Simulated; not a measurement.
# GaAsN4, PBEsol with spin-orbit coupling: a self-consistent calculation at fixed positions

Program: an electronic-structure code (development build), plane waves with its own PAW datasets. The cell is a known structure type with other elements put in, at an estimated volume. It was generated, and needn't be a real material.

## Input

Lengths are in Å, energies in eV and positions fractional. Keys for the starting density, mixing and convergence are left out.

```yaml
crystal:
  lattice:
    - [-2.464142, 2.464142, 3.339164]
    - [2.464142, -2.464142, 3.339164]
    - [2.464142, 2.464142, -3.339164]
  atoms:
    - { symbol: Ga, position: [0.0, 0.0, 0.0] }
    - { symbol: As, position: [0.25, 0.75, 0.5] }
    - { symbol: "N", position: [0.389, 0.35, 0.503] }
    - { symbol: "N", position: [0.65, 0.153, 0.039] }
    - { symbol: "N", position: [0.847, 0.886, 0.497] }
    - { symbol: "N", position: [0.114, 0.611, 0.961] }
kpoints:
  mp_grid: { grid: [5, 5, 5], shift: [0.5, 0.5, 0.5] }
magnetization:
  noncollinear: true
  spin_orbit: true
scf:
  occupations: { method: fermi_dirac, width: 0.0539 }
hamiltonian:
  pseudopotentials: { kind: paw_fr }
  xc: pbesol
basis:
  ecutwfc: 420
```

## Result

- Free energy: -10059.1756 eV per cell, -1676.5293 eV per atom (its zero depends on the PAW datasets)
- Energy extrapolated to zero smearing: -10059.1492 eV per cell
- Valence electrons: 48
- k-points at the start of the run: 21
- Spin: spinor wavefunctions, with every site's spin moment under 0.01 μB

Electrons near each atom are the smooth valence density's integral over a sphere (radii in Å: Ga 1.40, As 1.40, N 1.02). The spheres may overlap, only waves up to 11 Å⁻¹ are summed, and the values aren't ionic charges.

| Atom | Electrons |
|---|---|
| Ga 1 | 13.02 |
| As 2 | 14.12 |
| N 3 | 4.46 |
| N 4 | 4.46 |
| N 5 | 4.46 |
| N 6 | 4.46 |

Long-wave Fourier components of the smooth valence density, as its integral over the cell times exp(-iG·r), in electrons:

| h k l | d, Å | Re | Im |
|---|---|---|---|
| 0 1 0 | 3.965 | 10.0 | 10.1 |
| 0 1 -1 | 3.965 | 10.0 | -10.1 |
| 1 0 0 | 3.965 | 10.0 | -10.1 |
| 1 0 -1 | 3.965 | 10.0 | 10.1 |
| 0 0 1 | 3.485 | -1.22 | 0.00 |
| 1 -1 0 | 3.485 | -1.22 | 0.00 |
| 1 1 -1 | 3.339 | 0.25 | 0.00 |
| 1 -1 -1 | 2.464 | 6.33 | 0.00 |
| 1 -1 1 | 2.464 | 6.33 | 0.00 |
| 0 2 -1 | 2.411 | 16.5 | -10.2 |
| 1 1 0 | 2.411 | 16.5 | 10.2 |
| 1 1 -2 | 2.411 | 16.5 | 10.2 |
| 2 0 -1 | 2.411 | 16.5 | -10.2 |
| 0 1 1 | 2.093 | 5.75 | -8.24 |

A later search on this cell and these settings reached a state 49 meV per atom lower, so the state above isn't the ground state.
